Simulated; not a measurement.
# Gd3Pd3Cd3, r2SCAN: a self-consistent calculation at fixed positions

Program: an electronic-structure code (development build), plane waves with its own PAW datasets. The cell is strained, with displaced atoms. It was generated, and needn't be a real material.

## Input

Lengths are in Å, energies in eV and positions fractional. Keys for the starting density, mixing and convergence are left out.

```yaml
crystal:
  lattice:
    - [3.669407, 6.54352, -0.198098]
    - [-4.115119, 6.800852, -0.190743]
    - [-0.0038, -0.116003, 3.966765]
  atoms:
    - { symbol: Gd, position: [0.580352, 0.40569, 0.02467], spin: 7.0 }
    - { symbol: Gd, position: [0.388108, 0.996513, 0.954035], spin: 7.0 }
    - { symbol: Gd, position: [0.014969, 0.62104, 0.970434], spin: 7.0 }
    - { symbol: Pd, position: [0.004621, 0.996203, 0.957709], spin: 1.0 }
    - { symbol: Pd, position: [0.691435, 0.649422, 0.504243], spin: 1.0 }
    - { symbol: Pd, position: [0.350168, 0.352923, 0.495335], spin: 1.0 }
    - { symbol: Cd, position: [0.214736, 0.771402, 0.529471] }
    - { symbol: Cd, position: [0.740163, 0.046594, 0.556418] }
    - { symbol: Cd, position: [0.998141, 0.260127, 0.478775] }
kpoints:
  mp_grid: { grid: [3, 3, 5], shift: [0.5, 0.0, 0.0] }
magnetization:
  spin_polarized: true
scf:
  occupations: { method: cold, width: 0.0785 }
hamiltonian:
  pseudopotentials: { kind: paw }
  xc: r2scan
basis:
  ecutwfc: 500
```

## Result

- Free energy: -73804.7102 eV per cell, -8200.5234 eV per atom (its zero depends on the PAW datasets)
- Energy extrapolated to zero smearing: -73804.7099 eV per cell
- Valence electrons: 168
- k-points at the start of the run: 23
- Spin: collinear
- Total spin moment of the cell: about 22.5 μB

Electrons near each atom are the smooth valence density's integral over a sphere (radii in Å: Gd 1.40, Pd 1.40, Cd 1.40). The spheres may overlap, only waves up to 11 Å⁻¹ are summed, and the values aren't ionic charges. The spin moments are the program's own, from other spheres that don't overlap.

| Atom | Electrons | Spin moment, μB |
|---|---|---|
| Gd 1 | 15.69 | 7.10 |
| Gd 2 | 15.59 | 7.14 |
| Gd 3 | 15.65 | 7.11 |
| Pd 4 | 17.64 | 0.01 |
| Pd 5 | 17.27 | -0.03 |
| Pd 6 | 17.38 | -0.03 |
| Cd 7 | 19.02 | 0.01 |
| Cd 8 | 18.99 | 0.01 |
| Cd 9 | 18.81 | 0.02 |

Long-wave Fourier components of the smooth valence density, as its integral over the cell times exp(-iG·r), in electrons:

| h k l | d, Å | Re | Im |
|---|---|---|---|
| 0 1 0 | 6.914 | 6.88 | -2.47 |
| 1 1 0 | 6.653 | 17.8 | 5.76 |
| 1 0 0 | 6.524 | 11.9 | -1.81 |
| 1 2 0 | 3.967 | 14.3 | -1.75 |
| 0 0 1 | 3.962 | -23.2 | 13.9 |
| 1 -1 0 | 3.886 | 5.93 | -6.12 |
| 2 1 0 | 3.746 | 12.0 | -8.13 |
| 1 1 -1 | 3.495 | 7.98 | -1.10 |
| 0 1 -1 | 3.477 | 13.6 | -5.98 |
| 0 2 0 | 3.457 | 5.45 | -1.95 |
| 1 0 -1 | 3.437 | 0.57 | -7.53 |
| 0 1 1 | 3.399 | 0.74 | 17.9 |
| 1 0 1 | 3.338 | 0.95 | -1.47 |
| 2 2 0 | 3.326 | -5.30 | 16.7 |

This state isn't known to be the ground state.
